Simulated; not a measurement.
# La2In4Rh2, r2SCAN: a self-consistent calculation at fixed positions

Program: an electronic-structure code (development build), plane waves with its own PAW datasets. The cell is a known structure type with other elements put in, at an estimated volume. It was generated, and needn't be a real material.

## Input

Lengths are in Å, energies in eV and positions fractional. Keys for the starting density, mixing and convergence are left out.

```yaml
crystal:
  lattice:
    - [4.46845, 0.0, 0.0]
    - [2.234225, -5.147234, 0.0]
    - [0.0, 0.0, -8.040355]
  atoms:
    - { symbol: La, position: [0.06674, 0.86652, 0.75] }
    - { symbol: La, position: [0.93326, 0.13348, 0.25] }
    - { symbol: In, position: [0.35494, 0.29012, 0.94915] }
    - { symbol: In, position: [0.64506, 0.70988, 0.44915] }
    - { symbol: In, position: [0.64506, 0.70988, 0.05085] }
    - { symbol: In, position: [0.35494, 0.29012, 0.55085] }
    - { symbol: Rh, position: [0.7854, 0.4292, 0.75] }
    - { symbol: Rh, position: [0.2146, 0.5708, 0.25] }
kpoints:
  mp_grid: { grid: [5, 4, 3], shift: [0.0, 0.0, 0.5] }
magnetization:
  spin_polarized: false
scf:
  occupations: { method: fermi_dirac }
  lower_state_search: "off"
hamiltonian:
  pseudopotentials: { kind: paw }
  xc: r2scan
basis:
  ecutwfc: 500
```

## Result

- Free energy: -47813.3364 eV per cell, -5976.6670 eV per atom (its zero depends on the PAW datasets)
- Energy extrapolated to zero smearing: -47813.2757 eV per cell
- Valence electrons: 108
- k-points at the start of the run: 22
- Spin: not polarised

Electrons near each atom are the smooth valence density's integral over a sphere (radii in Å: La 1.40, In 1.40, Rh 1.40). The spheres may overlap, only waves up to 11 Å⁻¹ are summed, and the values aren't ionic charges.

| Atom | Electrons |
|---|---|
| La 1 | 8.24 |
| La 2 | 8.24 |
| In 3 | 11.56 |
| In 4 | 11.56 |
| In 5 | 11.56 |
| In 6 | 11.56 |
| Rh 7 | 16.32 |
| Rh 8 | 16.32 |

Long-wave Fourier components of the smooth valence density, as its integral over the cell times exp(-iG·r), in electrons:

| h k l | d, Å | Re | Im |
|---|---|---|---|
| 0 1 0 | 5.147 | -26.8 | 0.00 |
| 0 1 1 | 4.335 | 14.0 | 0.00 |
| 0 1 -1 | 4.335 | -14.0 | 0.00 |
| 1 0 0 | 4.099 | -6.33 | 0.00 |
| 1 1 0 | 4.099 | -6.34 | 0.00 |
| 0 0 2 | 4.020 | -8.11 | 0.00 |
| 1 0 1 | 3.652 | -11.2 | 0.00 |
| 1 0 -1 | 3.652 | 11.2 | 0.00 |
| 1 1 1 | 3.652 | 11.2 | 0.00 |
| 1 1 -1 | 3.652 | -11.2 | 0.00 |
| 0 1 2 | 3.168 | 8.24 | 0.00 |
| 0 1 -2 | 3.168 | 8.24 | 0.00 |
| 1 0 2 | 2.870 | -25.6 | 0.00 |
| 1 0 -2 | 2.870 | -25.6 | 0.00 |

This state isn't known to be the ground state.
